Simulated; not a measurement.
# As2Cs2H4O8, LDA: a self-consistent calculation at fixed positions

Program: an electronic-structure code (development build), plane waves with its own PAW datasets. The cell is strained, with displaced atoms. It was generated, and needn't be a real material.

## Input

Lengths are in Å, energies in eV and positions fractional. Keys for the starting density, mixing and convergence are left out.

```yaml
crystal:
  lattice:
    - [0.028975, 5.52851, 3.837788]
    - [-0.030629, -5.584499, 3.916777]
    - [5.631681, 0.058905, -3.878493]
  atoms:
    - { symbol: As, position: [0.016936, 0.016062, 0.024136] }
    - { symbol: As, position: [0.737572, 0.251274, 0.497831] }
    - { symbol: Cs, position: [0.489518, 0.494824, 0.016948] }
    - { symbol: Cs, position: [0.236837, 0.737026, 0.476227] }
    - { symbol: H, position: [0.002943, 0.649292, 0.917188] }
    - { symbol: H, position: [0.724131, 0.10129, 0.101371] }
    - { symbol: H, position: [0.850526, 0.975912, 0.591419] }
    - { symbol: H, position: [0.394723, 0.264792, 0.428464] }
    - { symbol: O, position: [0.221864, 0.264329, 0.227816] }
    - { symbol: O, position: [0.042555, 0.971251, 0.767637] }
    - { symbol: O, position: [0.734475, 0.292287, 0.271129] }
    - { symbol: O, position: [0.039877, 0.460591, 0.74348] }
    - { symbol: O, position: [0.034608, 0.777997, 0.051427] }
    - { symbol: O, position: [0.738274, 0.952472, 0.936532] }
    - { symbol: O, position: [0.708113, 0.977556, 0.42782] }
    - { symbol: O, position: [0.529729, 0.261099, 0.567095] }
kpoints:
  mp_grid: { grid: [3, 3, 3], shift: [0.0, 0.0, 0.0] }
magnetization:
  spin_polarized: false
scf:
  occupations: { method: fermi_dirac, width: 0.1093 }
  lower_state_search: "off"
hamiltonian:
  pseudopotentials: { kind: paw }
  xc: lda
basis:
  ecutwfc: 420
```

## Result

- Free energy: -25061.5528 eV per cell, -1566.3471 eV per atom (its zero depends on the PAW datasets)
- Energy extrapolated to zero smearing: -25061.5528 eV per cell
- Valence electrons: 100
- k-points at the start of the run: 14
- Spin: not polarised

Electrons near each atom are the smooth valence density's integral over a sphere (radii in Å: As 1.40, Cs 1.40, H 0.66, O 0.95). The spheres may overlap, only waves up to 11 Å⁻¹ are summed, and the values aren't ionic charges.

| Atom | Electrons |
|---|---|
| As 1 | 17.54 |
| As 2 | 16.89 |
| Cs 3 | 6.69 |
| Cs 4 | 6.69 |
| H 5 | 1.16 |
| H 6 | 0.60 |
| H 7 | 0.62 |
| H 8 | 0.78 |
| O 9 | 5.97 |
| O 10 | 5.69 |
| O 11 | 5.78 |
| O 12 | 5.62 |
| O 13 | 5.96 |
| O 14 | 5.84 |
| O 15 | 5.80 |
| O 16 | 5.92 |

Long-wave Fourier components of the smooth valence density, as its integral over the cell times exp(-iG·r), in electrons:

| h k l | d, Å | Re | Im |
|---|---|---|---|
| 0 0 1 | 5.631 | 0.65 | -3.26 |
| 0 1 -1 | 5.581 | 15.8 | 17.2 |
| 1 -1 0 | 5.556 | 0.04 | -1.39 |
| 0 1 0 | 5.550 | 16.2 | -17.4 |
| 1 0 0 | 5.523 | 16.0 | 13.5 |
| 1 0 -1 | 5.495 | 17.8 | -17.8 |
| 1 -1 1 | 3.976 | 34.5 | 0.12 |
| 1 -1 -1 | 3.933 | 34.1 | 1.52 |
| 1 1 -1 | 3.877 | 1.22 | -0.30 |
| 0 1 -2 | 3.247 | 18.0 | -1.24 |
| 1 0 1 | 3.235 | 18.8 | -5.25 |
| 1 -2 1 | 3.229 | 4.51 | 17.2 |
| 0 1 1 | 3.229 | 2.34 | 15.4 |
| 1 0 -2 | 3.219 | 3.88 | 16.5 |

This state isn't known to be the ground state.
